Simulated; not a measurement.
# In2F6, r2SCAN: a self-consistent calculation at fixed positions

Program: an electronic-structure code (development build), plane waves with its own PAW datasets. The cell is strained, with displaced atoms. It was generated, and needn't be a real material.

## Input

Lengths are in Å, energies in eV and positions fractional. Keys for the starting density, mixing and convergence are left out.

```yaml
crystal:
  lattice:
    - [5.306619, -0.022141, 0.0179]
    - [-2.672484, 4.723938, 0.04024]
    - [-2.643845, 1.63234, 4.824884]
  atoms:
    - { symbol: In, position: [0.99958, 0.006582, 0.003443] }
    - { symbol: In, position: [0.502064, 0.499721, 0.510402] }
    - { symbol: F, position: [0.857289, 0.753325, 0.751463] }
    - { symbol: F, position: [0.250799, 0.364867, 0.754269] }
    - { symbol: F, position: [0.631742, 0.132352, 0.750023] }
    - { symbol: F, position: [0.141681, 0.253814, 0.245764] }
    - { symbol: F, position: [0.751474, 0.643533, 0.250009] }
    - { symbol: F, position: [0.365481, 0.857653, 0.253094] }
kpoints:
  mp_grid: { grid: [4, 4, 4], shift: [0.0, 0.5, 0.0] }
magnetization:
  spin_polarized: false
scf:
  occupations: { method: fermi_dirac }
  lower_state_search: "off"
hamiltonian:
  pseudopotentials: { kind: paw }
  xc: r2scan
basis:
  ecutwfc: 500
```

## Result

- Free energy: -16087.0663 eV per cell, -2010.8833 eV per atom (its zero depends on the PAW datasets)
- Energy extrapolated to zero smearing: -16087.0663 eV per cell
- Valence electrons: 68
- k-points at the start of the run: 32
- Spin: not polarised

Electrons near each atom are the smooth valence density's integral over a sphere (radii in Å: In 1.40, F 0.96). The spheres may overlap, only waves up to 11 Å⁻¹ are summed, and the values aren't ionic charges.

| Atom | Electrons |
|---|---|
| In 1 | 11.72 |
| In 2 | 11.70 |
| F 3 | 6.77 |
| F 4 | 6.79 |
| F 5 | 6.78 |
| F 6 | 6.77 |
| F 7 | 6.78 |
| F 8 | 6.77 |

Long-wave Fourier components of the smooth valence density, as its integral over the cell times exp(-iG·r), in electrons:

| h k l | d, Å | Re | Im |
|---|---|---|---|
| 0 0 1 | 4.817 | 0.30 | 0.41 |
| 0 1 0 | 4.452 | 0.10 | 0.09 |
| 1 -1 -1 | 4.424 | 0.25 | 0.28 |
| 1 0 0 | 4.410 | -0.52 | 0.10 |
| 0 1 1 | 3.985 | 24.2 | -1.14 |
| 1 -1 0 | 3.897 | 24.4 | 0.97 |
| 1 0 -1 | 3.857 | 24.2 | 0.71 |
| 1 0 1 | 2.865 | 8.94 | -1.02 |
| 1 -1 -2 | 2.857 | 8.37 | 0.99 |
| 0 1 -1 | 2.838 | 8.44 | -0.22 |
| 1 -2 -1 | 2.713 | -0.76 | 1.22 |
| 1 1 0 | 2.693 | -1.01 | 0.14 |
| 2 -1 -1 | 2.653 | 0.63 | 0.60 |
| 0 1 2 | 2.487 | -0.35 | -0.13 |

This state isn't known to be the ground state.
